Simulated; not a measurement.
# NaZn4As3, PBEsol: a self-consistent calculation at fixed positions

Program: an electronic-structure code (development build), plane waves with its own PAW datasets. The cell is strained, with displaced atoms. It was generated, and needn't be a real material.

## Input

Lengths are in Å, energies in eV and positions fractional. Keys for the starting density, mixing and convergence are left out.

```yaml
crystal:
  lattice:
    - [2.069329, 3.456043, 0.059692]
    - [-2.177583, 3.518543, -0.09234]
    - [0.435485, -2.374381, 11.203316]
  atoms:
    - { symbol: Na, position: [0.551322, 0.430855, 0.520109] }
    - { symbol: Zn, position: [0.110684, 0.103053, 0.292992] }
    - { symbol: Zn, position: [0.949355, 0.904089, 0.72227] }
    - { symbol: Zn, position: [0.274178, 0.231167, 0.918563] }
    - { symbol: Zn, position: [0.651515, 0.725066, 0.097799] }
    - { symbol: As, position: [0.289415, 0.196625, 0.692886] }
    - { symbol: As, position: [0.766214, 0.776076, 0.332252] }
    - { symbol: As, position: [0.900622, 0.040713, 0.98234] }
kpoints:
  mp_grid: { grid: [5, 5, 2], shift: [0.5, 0.0, 0.5] }
magnetization:
  spin_polarized: false
scf:
  occupations: { method: fermi_dirac }
  lower_state_search: "off"
hamiltonian:
  pseudopotentials: { kind: paw }
  xc: pbesol
basis:
  ecutwfc: 420
```

## Result

- Free energy: -29039.4958 eV per cell, -3629.9370 eV per atom (its zero depends on the PAW datasets)
- Energy extrapolated to zero smearing: -29039.4892 eV per cell
- Valence electrons: 102
- k-points at the start of the run: 25
- Spin: not polarised

Electrons near each atom are the smooth valence density's integral over a sphere (radii in Å: Na 1.40, Zn 1.40, As 1.40). The spheres may overlap, only waves up to 11 Å⁻¹ are summed, and the values aren't ionic charges.

| Atom | Electrons |
|---|---|
| Na 1 | 8.26 |
| Zn 2 | 11.32 |
| Zn 3 | 11.43 |
| Zn 4 | 11.47 |
| Zn 5 | 11.08 |
| As 6 | 14.27 |
| As 7 | 14.17 |
| As 8 | 14.25 |

Long-wave Fourier components of the smooth valence density, as its integral over the cell times exp(-iG·r), in electrons:

| h k l | d, Å | Re | Im |
|---|---|---|---|
| 0 0 1 | 11.171 | 8.00 | 2.92 |
| 0 0 2 | 5.585 | -6.21 | 4.45 |
| 0 0 3 | 3.724 | 34.9 | -0.11 |
| 0 1 -1 | 3.635 | -8.13 | -5.64 |
| 0 1 0 | 3.622 | 24.6 | -5.81 |
| 1 0 0 | 3.575 | 9.77 | 4.48 |
| 1 1 -1 | 3.470 | 14.2 | -5.39 |
| 1 0 -1 | 3.456 | -11.7 | 1.07 |
| 1 1 0 | 3.408 | -12.2 | -0.96 |
| 1 0 1 | 3.356 | 25.4 | 2.54 |
| 0 1 -2 | 3.312 | -16.6 | -11.4 |
| 0 1 1 | 3.283 | 29.5 | 2.38 |
| 1 1 -2 | 3.227 | 18.9 | 6.29 |
| 1 1 1 | 3.083 | -18.0 | 1.82 |

This state isn't known to be the ground state.
